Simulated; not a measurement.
# Ca2Co2O6, r2SCAN +U: a self-consistent calculation at fixed positions

Program: an electronic-structure code (development build), plane waves with its own PAW datasets. The cell is a known structure type with other elements put in, at an estimated volume. It was generated, and needn't be a real material.

## Input

Lengths are in Å, energies in eV and positions fractional. Keys for the starting density, mixing and convergence are left out.

```yaml
crystal:
  lattice:
    - [7.63181899, 0.0, 0.0]
    - [0.0, 3.8159095, 0.0]
    - [0.0, 0.0, 3.8159095]
  atoms:
    - { symbol: Ca, position: [0.0, 0.0, 0.0], spin: 0.0 }
    - { symbol: Ca, position: [0.5, 0.0, 0.0], spin: 0.0 }
    - { symbol: Co, position: [0.25, 0.5, 0.5], spin: 3.0 }
    - { symbol: Co, position: [0.75, 0.5, 0.5], spin: 3.0 }
    - { symbol: O, position: [0.0, 0.5, 0.5], spin: 0.0 }
    - { symbol: O, position: [0.5, 0.5, 0.5], spin: 0.0 }
    - { symbol: O, position: [0.25, 0.0, 0.5], spin: 0.0 }
    - { symbol: O, position: [0.75, 0.0, 0.5], spin: 0.0 }
    - { symbol: O, position: [0.25, 0.5, 0.0], spin: 0.0 }
    - { symbol: O, position: [0.75, 0.5, 0.0], spin: 0.0 }
kpoints:
  mp_grid: { grid: [3, 5, 5], shift: [0.5, 0.5, 0.5] }
magnetization:
  spin_polarized: true
scf:
  occupations: { method: cold, width: 0.0102 }
hamiltonian:
  pseudopotentials: { kind: paw }
  xc: r2scan
  hubbard: { projectors: atomic, sites: [{ species: Co, l: d, u_eff: 5.52 }] }
basis:
  ecutwfc: 500
```

## Result

- Free energy: -17315.1636 eV per cell, -1731.5164 eV per atom (its zero depends on the PAW datasets)
- Energy extrapolated to zero smearing: -17315.1636 eV per cell
- Valence electrons: 90
- k-points at the start of the run: 38 (the crystal's symmetry wasn't imposed)
- Spin: collinear
- Total spin moment of the cell: about 5.3 μB

Electrons near each atom are the smooth valence density's integral over a sphere (radii in Å: Ca 1.40, Co 1.39, O 0.95). The spheres may overlap, only waves up to 11 Å⁻¹ are summed, and the values aren't ionic charges. The spin moments are the program's own, from other spheres that don't overlap.

| Atom | Electrons | Spin moment, μB |
|---|---|---|
| Ca 1 | 8.35 | 0.00 |
| Ca 2 | 8.35 | 0.00 |
| Co 3 | 17.62 | 2.12 |
| Co 4 | 17.53 | 2.62 |
| O 5 | 5.67 | 0.07 |
| O 6 | 5.67 | 0.07 |
| O 7 | 5.67 | 0.01 |
| O 8 | 5.68 | -0.01 |
| O 9 | 5.67 | 0.01 |
| O 10 | 5.68 | -0.01 |

Long-wave Fourier components of the smooth valence density, as the integral over the cell of the density times exp(-iG·r), in electrons:

| h k l | d, Å | Re | Im |
|---|---|---|---|
| 1 0 0 | 7.632 | 0.00 | -0.03 |
| 0 0 1 | 3.816 | -24.0 | 0.00 |
| 0 1 0 | 3.816 | -24.0 | 0.00 |
| 2 0 0 | 3.816 | -24.1 | 0.00 |
| 1 0 1 | 3.413 | 0.00 | 0.10 |
| 1 0 -1 | 3.413 | 0.00 | 0.09 |
| 1 1 0 | 3.413 | 0.00 | 0.09 |
| 1 -1 0 | 3.413 | 0.00 | 0.10 |
| 0 1 1 | 2.698 | 24.9 | 0.00 |
| 0 1 -1 | 2.698 | 25.0 | 0.00 |
| 2 0 1 | 2.698 | 25.0 | 0.00 |
| 2 0 -1 | 2.698 | 25.0 | 0.00 |
| 2 1 0 | 2.698 | 25.0 | 0.00 |
| 2 -1 0 | 2.698 | 25.0 | 0.00 |

This state isn't known to be the ground state.
